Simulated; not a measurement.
# Au2Nd2Sb2, r2SCAN: a self-consistent calculation at fixed positions

Program: an electronic-structure code (development build), plane waves with its own PAW datasets. The cell is a known structure type with other elements put in, at an estimated volume. It was generated, and needn't be a real material.

## Input

Lengths are in Å, energies in eV and positions fractional. Keys for the starting density, mixing and convergence are left out.

```yaml
crystal:
  lattice:
    - [2.302769, 3.988513, 0.0]
    - [-2.302769, 3.988513, 0.0]
    - [0.0, 0.0, 8.572296]
  atoms:
    - { symbol: Au, position: [0.0, 0.0, 0.0] }
    - { symbol: Au, position: [0.0, 0.0, 0.5] }
    - { symbol: Nd, position: [0.3333, 0.3334, 0.25] }
    - { symbol: Nd, position: [0.6666, 0.6667, 0.75] }
    - { symbol: Sb, position: [0.3333, 0.3334, 0.75] }
    - { symbol: Sb, position: [0.6666, 0.6667, 0.25] }
kpoints:
  mp_grid: { grid: [5, 5, 2], shift: [0.0, 0.0, 0.5] }
magnetization:
  spin_polarized: false
scf:
  occupations: { method: gaussian, width: 0.0731 }
  lower_state_search: standard
hamiltonian:
  pseudopotentials: { kind: paw }
  xc: r2scan
basis:
  ecutwfc: 500
```

## Result

- Free energy: -54009.5652 eV per cell, -9001.5942 eV per atom (its zero depends on the PAW datasets)
- Energy extrapolated to zero smearing: -54009.5123 eV per cell
- Valence electrons: 96
- k-points at the start of the run: 25 (the crystal's symmetry wasn't imposed)
- Spin: not polarised

Electrons near each atom are the smooth valence density's integral over a sphere (radii in Å: Au 1.40, Nd 1.40, Sb 1.40). The spheres may overlap, only waves up to 11 Å⁻¹ are summed, and the values aren't ionic charges.

| Atom | Electrons |
|---|---|
| Au 1 | 17.74 |
| Au 2 | 17.74 |
| Nd 3 | 11.80 |
| Nd 4 | 11.80 |
| Sb 5 | 13.48 |
| Sb 6 | 13.48 |

Long-wave Fourier components of the smooth valence density, as its integral over the cell times exp(-iG·r), in electrons:

| h k l | d, Å | Re | Im |
|---|---|---|---|
| 0 0 2 | 4.286 | -11.6 | -0.02 |
| 1 1 0 | 3.989 | 9.18 | 0.00 |
| 0 1 0 | 3.989 | 9.18 | 0.01 |
| 1 0 0 | 3.989 | 9.18 | -0.01 |
| 1 1 1 | 3.616 | -3.95 | 0.01 |
| 1 1 -1 | 3.616 | 3.95 | 0.01 |
| 0 1 1 | 3.616 | 3.95 | -0.01 |
| 0 1 -1 | 3.616 | -3.95 | -0.01 |
| 1 0 1 | 3.616 | 3.95 | -0.01 |
| 1 0 -1 | 3.616 | -3.95 | -0.01 |
| 1 1 2 | 2.920 | 38.0 | 0.01 |
| 1 1 -2 | 2.920 | 38.0 | -0.01 |
| 0 1 2 | 2.920 | 38.0 | 0.00 |
| 0 1 -2 | 2.920 | 38.0 | -0.01 |

This state isn't known to be the ground state.
